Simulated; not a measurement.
# Ag3BO3, PBE: a self-consistent calculation at fixed positions

Program: an electronic-structure code (development build), plane waves with its own PAW datasets. The cell is disordered. It was generated, and needn't be a real material.

## Input

Lengths are in Å, energies in eV and positions fractional. Keys for the starting density, mixing and convergence are left out.

```yaml
crystal:
  lattice:
    - [5.400282, 0.488854, -0.156966]
    - [-0.412519, 4.898215, 0.286145]
    - [-0.303218, -0.667982, 3.731978]
  atoms:
    - { symbol: Ag, position: [0.82133, 0.279806, 0.637115] }
    - { symbol: Ag, position: [0.627132, 0.736279, 0.331605] }
    - { symbol: Ag, position: [0.191052, 0.701295, 0.805524] }
    - { symbol: B, position: [0.322705, 0.231168, 0.546101] }
    - { symbol: O, position: [0.049063, 0.994839, 0.271294] }
    - { symbol: O, position: [0.327929, 0.153274, 0.037914] }
    - { symbol: O, position: [0.593137, 0.98594, 0.872622] }
kpoints:
  mp_grid: { grid: [4, 4, 5], shift: [0.5, 0.0, 0.0] }
magnetization:
  spin_polarized: false
scf:
  occupations: { method: methfessel_paxton, width: 0.1055 }
  lower_state_search: "off"
hamiltonian:
  pseudopotentials: { kind: paw }
  xc: pbe
basis:
  ecutwfc: 420
```

## Result

- Free energy: -24617.9616 eV per cell, -3516.8517 eV per atom (its zero depends on the PAW datasets)
- Energy extrapolated to zero smearing: -24617.9611 eV per cell
- Valence electrons: 78
- k-points at the start of the run: 40
- Spin: not polarised

Electrons near each atom are the smooth valence density's integral over a sphere (radii in Å: Ag 1.40, B 1.15, O 0.95). The spheres may overlap, only waves up to 11 Å⁻¹ are summed, and the values aren't ionic charges.

| Atom | Electrons |
|---|---|
| Ag 1 | 17.96 |
| Ag 2 | 17.94 |
| Ag 3 | 17.90 |
| B 4 | 2.16 |
| O 5 | 5.40 |
| O 6 | 5.41 |
| O 7 | 5.45 |

Long-wave Fourier components of the smooth valence density, as its integral over the cell times exp(-iG·r), in electrons:

| h k l | d, Å | Re | Im |
|---|---|---|---|
| 1 0 0 | 5.383 | -1.19 | 5.92 |
| 0 1 0 | 4.893 | 4.63 | 9.76 |
| 0 0 1 | 3.751 | -5.64 | 9.86 |
| 1 -1 0 | 3.638 | -12.6 | 8.12 |
| 1 1 0 | 3.604 | 7.52 | -9.22 |
| 1 0 -1 | 3.273 | -9.42 | -27.9 |
| 0 1 -1 | 3.151 | -2.98 | 10.6 |
| 1 0 1 | 2.913 | 4.32 | -6.93 |
| 1 1 -1 | 2.844 | 7.01 | -4.66 |
| 0 1 1 | 2.829 | 13.4 | -2.41 |
| 2 0 0 | 2.691 | -14.0 | -12.4 |
| 1 -1 -1 | 2.612 | -3.52 | 25.9 |
| 1 -1 1 | 2.610 | -1.70 | -39.2 |
| 0 2 0 | 2.447 | -23.6 | -6.61 |

This state isn't known to be the ground state.
